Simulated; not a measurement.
# Os2Ga2F12, PBE +U: a self-consistent calculation at fixed positions

Program: an electronic-structure code (development build), plane waves with its own PAW datasets. The cell is a known structure type with other elements put in, at an estimated volume. It was generated, and needn't be a real material.

## Input

Lengths are in Å, energies in eV and positions fractional. Keys for the starting density, mixing and convergence are left out.

```yaml
crystal:
  lattice:
    - [7.04498205, 4.06742652, 4.90879476]
    - [-3.52249102, 2.03371326, 2.45439738]
    - [0.0, -4.06742551, 2.45439738]
  atoms:
    - { symbol: Os, position: [0.25, 0.5, 0.5] }
    - { symbol: Os, position: [0.75, 0.5, 0.5] }
    - { symbol: Ga, position: [0.0, 0.0, 0.0] }
    - { symbol: Ga, position: [0.5, 0.0, 0.0] }
    - { symbol: F, position: [0.09965, 0.2839, 0.9179] }
    - { symbol: F, position: [0.59965, 0.2839, 0.9179] }
    - { symbol: F, position: [0.45895, 0.1993, 0.2839] }
    - { symbol: F, position: [0.95895, 0.1993, 0.2839] }
    - { symbol: F, position: [0.14195, 0.9179, 0.1993] }
    - { symbol: F, position: [0.64195, 0.9179, 0.1993] }
    - { symbol: F, position: [0.40035, 0.7161, 0.0821] }
    - { symbol: F, position: [0.90035, 0.7161, 0.0821] }
    - { symbol: F, position: [0.04105, 0.8007, 0.7161] }
    - { symbol: F, position: [0.54105, 0.8007, 0.7161] }
    - { symbol: F, position: [0.35805, 0.0821, 0.8007] }
    - { symbol: F, position: [0.85805, 0.0821, 0.8007] }
kpoints:
  mp_grid: { grid: [2, 4, 4], shift: [0.5, 0.5, 0.5] }
magnetization:
  spin_polarized: false
scf:
  occupations: { method: fermi_dirac, width: 0.0205 }
hamiltonian:
  pseudopotentials: { kind: paw }
  xc: pbe
  hubbard:
    projectors: all-electron-ortho-atomic
    sites: [{ species: Os, l: d, u_eff: 1.37 }]
basis:
  ecutwfc: 420
```

## Result

- Free energy: -40004.8626 eV per cell, -2500.3039 eV per atom (its zero depends on the PAW datasets)
- Energy extrapolated to zero smearing: -40004.8532 eV per cell
- Valence electrons: 142
- k-points at the start of the run: 16
- Spin: not polarised

Electrons near each atom are the smooth valence density's integral over a sphere (radii in Å: Os 1.40, Ga 1.40, F 0.96). The spheres may overlap, only waves up to 11 Å⁻¹ are summed, and the values aren't ionic charges.

| Atom | Electrons |
|---|---|
| Os 1 | 13.59 |
| Os 2 | 13.59 |
| Ga 3 | 17.43 |
| Ga 4 | 17.43 |
| F 5 | 6.77 |
| F 6 | 6.77 |
| F 7 | 6.76 |
| F 8 | 6.76 |
| F 9 | 6.76 |
| F 10 | 6.76 |
| F 11 | 6.77 |
| F 12 | 6.77 |
| F 13 | 6.76 |
| F 14 | 6.76 |
| F 15 | 6.76 |
| F 16 | 6.76 |

Eigenvalues of the Hubbard occupation matrices (for one spin):

- Os 1 5d: 0.16 0.23 0.68 0.99 1.00
- Os 2 5d: 0.16 0.23 0.68 0.99 1.00

Long-wave Fourier components of the smooth valence density, as its integral over the cell times exp(-iG·r), in electrons:

| h k l | d, Å | Re | Im |
|---|---|---|---|
| 0 0 1 | 4.698 | 22.2 | 0.00 |
| 2 0 0 | 4.698 | 22.2 | 0.00 |
| 0 1 0 | 4.698 | 22.2 | 0.00 |
| 2 0 -1 | 3.522 | 39.3 | 0.00 |
| 0 1 -1 | 3.522 | 39.3 | 0.00 |
| 2 -1 0 | 3.522 | 39.3 | 0.00 |
| 2 1 0 | 3.152 | 37.7 | 0.00 |
| 2 0 1 | 3.152 | 37.7 | 0.00 |
| 0 1 1 | 3.152 | 37.7 | 0.00 |
| 2 1 -1 | 2.818 | 12.9 | 0.00 |
| 2 -1 1 | 2.818 | 12.8 | 0.00 |
| 2 -1 -1 | 2.818 | 12.8 | 0.00 |
| 2 1 1 | 2.454 | -44.8 | 0.00 |
| 0 0 2 | 2.349 | 7.09 | 0.00 |

This state isn't known to be the ground state.
